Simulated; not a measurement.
# I2Li2O4H8, a composed functional: a self-consistent calculation at fixed positions

Program: an electronic-structure code (development build), plane waves with its own PAW datasets. The cell comes from a database entry, at a slightly scaled volume.

## Input

Lengths are in Å, energies in eV and positions fractional. Keys for the starting density, mixing and convergence are left out.

```yaml
crystal:
  lattice:
    - [5.43691, 0.0, 0.0]
    - [2.66281, 6.279292, 0.0]
    - [1.120458, 3.07962, 6.126781]
  atoms:
    - { symbol: I, position: [0.25309, 0.13252, 0.22338] }
    - { symbol: I, position: [0.74691, 0.86748, 0.77662] }
    - { symbol: Li, position: [0.297, 0.406, 0.48] }
    - { symbol: Li, position: [0.703, 0.594, 0.52] }
    - { symbol: O, position: [0.985, 0.7067, 0.308] }
    - { symbol: O, position: [0.015, 0.2933, 0.692] }
    - { symbol: O, position: [0.606, 0.4825, 0.3072] }
    - { symbol: O, position: [0.394, 0.5175, 0.6928] }
    - { symbol: H, position: [0.979161, 0.710554, 0.167861] }
    - { symbol: H, position: [0.020839, 0.289446, 0.832139] }
    - { symbol: H, position: [0.071801, 0.81468, 0.287168] }
    - { symbol: H, position: [0.928199, 0.18532, 0.712832] }
    - { symbol: H, position: [0.564661, 0.62891, 0.172618] }
    - { symbol: H, position: [0.435339, 0.37109, 0.827382] }
    - { symbol: H, position: [0.72709, 0.363156, 0.263887] }
    - { symbol: H, position: [0.27291, 0.636844, 0.736113] }
kpoints:
  mp_grid: { grid: [4, 3, 3], shift: [0.0, 0.5, 0.0] }
magnetization:
  spin_polarized: false
scf:
  occupations: { method: methfessel_paxton, width: 0.0518 }
  lower_state_search: "off"
hamiltonian:
  pseudopotentials: { kind: paw }
  xc:
    exchange: { pbe: { weight: 1.0, kappa: 0.993, mu: 0.129 } }
    correlation: pbe
basis:
  ecutwfc: 420
```

## Result

- Free energy: -17636.8267 eV per cell, -1102.3017 eV per atom (its zero depends on the PAW datasets)
- Energy extrapolated to zero smearing: -17636.8267 eV per cell
- Valence electrons: 72
- k-points at the start of the run: 19
- Spin: not polarised

Electrons near each atom are the smooth valence density's integral over a sphere (radii in Å: I 1.40, Li 1.40, O 0.95, H 0.66). The spheres may overlap, only waves up to 11 Å⁻¹ are summed, and the values aren't ionic charges.

| Atom | Electrons |
|---|---|
| I 1 | 15.12 |
| I 2 | 15.12 |
| Li 3 | 3.13 |
| Li 4 | 3.13 |
| O 5 | 6.02 |
| O 6 | 6.02 |
| O 7 | 6.02 |
| O 8 | 6.02 |
| H 9 | 1.04 |
| H 10 | 1.04 |
| H 11 | 1.05 |
| H 12 | 1.05 |
| H 13 | 1.05 |
| H 14 | 1.05 |
| H 15 | 1.04 |
| H 16 | 1.04 |

Long-wave Fourier components of the smooth valence density, as its integral over the cell times exp(-iG·r), in electrons:

| h k l | d, Å | Re | Im |
|---|---|---|---|
| 0 0 1 | 6.127 | -7.05 | 0.00 |
| 0 1 0 | 5.610 | -0.46 | 0.00 |
| 0 1 1 | 5.566 | 1.47 | 0.00 |
| 1 0 0 | 5.003 | 1.64 | 0.00 |
| 1 1 0 | 4.664 | -14.3 | 0.00 |
| 1 1 1 | 4.550 | -16.9 | 0.00 |
| 1 0 -1 | 3.929 | 16.9 | 0.00 |
| 1 0 1 | 3.824 | -16.3 | 0.00 |
| 0 1 -1 | 3.439 | 16.9 | 0.00 |
| 0 1 2 | 3.409 | -16.6 | 0.00 |
| 1 2 1 | 3.301 | 0.80 | 0.00 |
| 1 -1 -1 | 3.225 | 29.8 | 0.00 |
| 1 1 -1 | 3.212 | 6.22 | 0.00 |
| 1 -1 0 | 3.203 | 23.8 | 0.00 |

This state isn't known to be the ground state.
